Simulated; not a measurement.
# Ir2Yb4Ga6, PBE: a self-consistent calculation at fixed positions

Program: an electronic-structure code (development build), plane waves with its own PAW datasets. The cell is a known structure type with other elements put in, then strained and with its atoms displaced. It was generated, and needn't be a real material.

## Input

Lengths are in Å, energies in eV and positions fractional. Keys for the starting density, mixing and convergence are left out.

```yaml
crystal:
  lattice:
    - [5.506448, -0.03717, 0.006378]
    - [-2.785414, 4.745173, 0.009282]
    - [0.009761, 0.02204, 8.424474]
  atoms:
    - { symbol: Ir, position: [0.990839, 0.972402, 0.017328] }
    - { symbol: Ir, position: [0.027817, 0.035956, 0.476058] }
    - { symbol: Yb, position: [0.659831, 0.332186, 0.542051] }
    - { symbol: Yb, position: [0.317453, 0.687605, 0.040692] }
    - { symbol: Yb, position: [0.69115, 0.381692, 0.937397] }
    - { symbol: Yb, position: [0.333812, 0.681239, 0.450465] }
    - { symbol: Ga, position: [0.281534, 0.127816, 0.2455] }
    - { symbol: Ga, position: [0.179265, 0.35723, 0.74715] }
    - { symbol: Ga, position: [0.839949, 0.140417, 0.241915] }
    - { symbol: Ga, position: [0.699094, 0.859681, 0.731376] }
    - { symbol: Ga, position: [0.826529, 0.691904, 0.230533] }
    - { symbol: Ga, position: [0.116376, 0.811975, 0.750671] }
kpoints:
  mp_grid: { grid: [4, 4, 2], shift: [0.5, 0.5, 0.5] }
magnetization:
  spin_polarized: false
scf:
  occupations: { method: fermi_dirac }
  lower_state_search: "off"
hamiltonian:
  pseudopotentials: { kind: paw }
  xc: pbe
basis:
  ecutwfc: 420
```

## Result

- Free energy: -101754.2051 eV per cell, -8479.5171 eV per atom (its zero depends on the PAW datasets)
- Energy extrapolated to zero smearing: -101753.9954 eV per cell
- Valence electrons: 208
- k-points at the start of the run: 16
- Spin: not polarised

Electrons near each atom are the smooth valence density's integral over a sphere (radii in Å: Ir 1.40, Yb 1.40, Ga 1.40). The spheres may overlap, only waves up to 11 Å⁻¹ are summed, and the values aren't ionic charges.

| Atom | Electrons |
|---|---|
| Ir 1 | 16.31 |
| Ir 2 | 16.18 |
| Yb 3 | 22.17 |
| Yb 4 | 22.21 |
| Yb 5 | 22.21 |
| Yb 6 | 22.15 |
| Ga 7 | 12.73 |
| Ga 8 | 12.18 |
| Ga 9 | 12.55 |
| Ga 10 | 12.27 |
| Ga 11 | 12.70 |
| Ga 12 | 12.31 |

Long-wave Fourier components of the smooth valence density, as its integral over the cell times exp(-iG·r), in electrons:

| h k l | d, Å | Re | Im |
|---|---|---|---|
| 0 0 1 | 8.424 | 0.36 | -2.14 |
| 1 -1 0 | 4.786 | 2.22 | -4.30 |
| 1 0 0 | 4.730 | 8.91 | -0.15 |
| 0 1 0 | 4.726 | 0.89 | 9.00 |
| 0 0 2 | 4.212 | 25.0 | -0.19 |
| 1 -1 -1 | 4.162 | -4.53 | -1.03 |
| 1 -1 1 | 4.160 | 4.71 | -10.3 |
| 1 0 1 | 4.133 | 0.18 | 0.01 |
| 0 1 1 | 4.131 | -0.37 | -3.49 |
| 1 0 -1 | 4.116 | 12.9 | 5.96 |
| 0 1 -1 | 4.113 | -7.10 | 22.6 |
| 1 -1 -2 | 3.163 | -25.4 | -2.04 |
| 1 -1 2 | 3.161 | -21.1 | -6.74 |
| 1 0 2 | 3.153 | -18.6 | -5.14 |

This state isn't known to be the ground state.
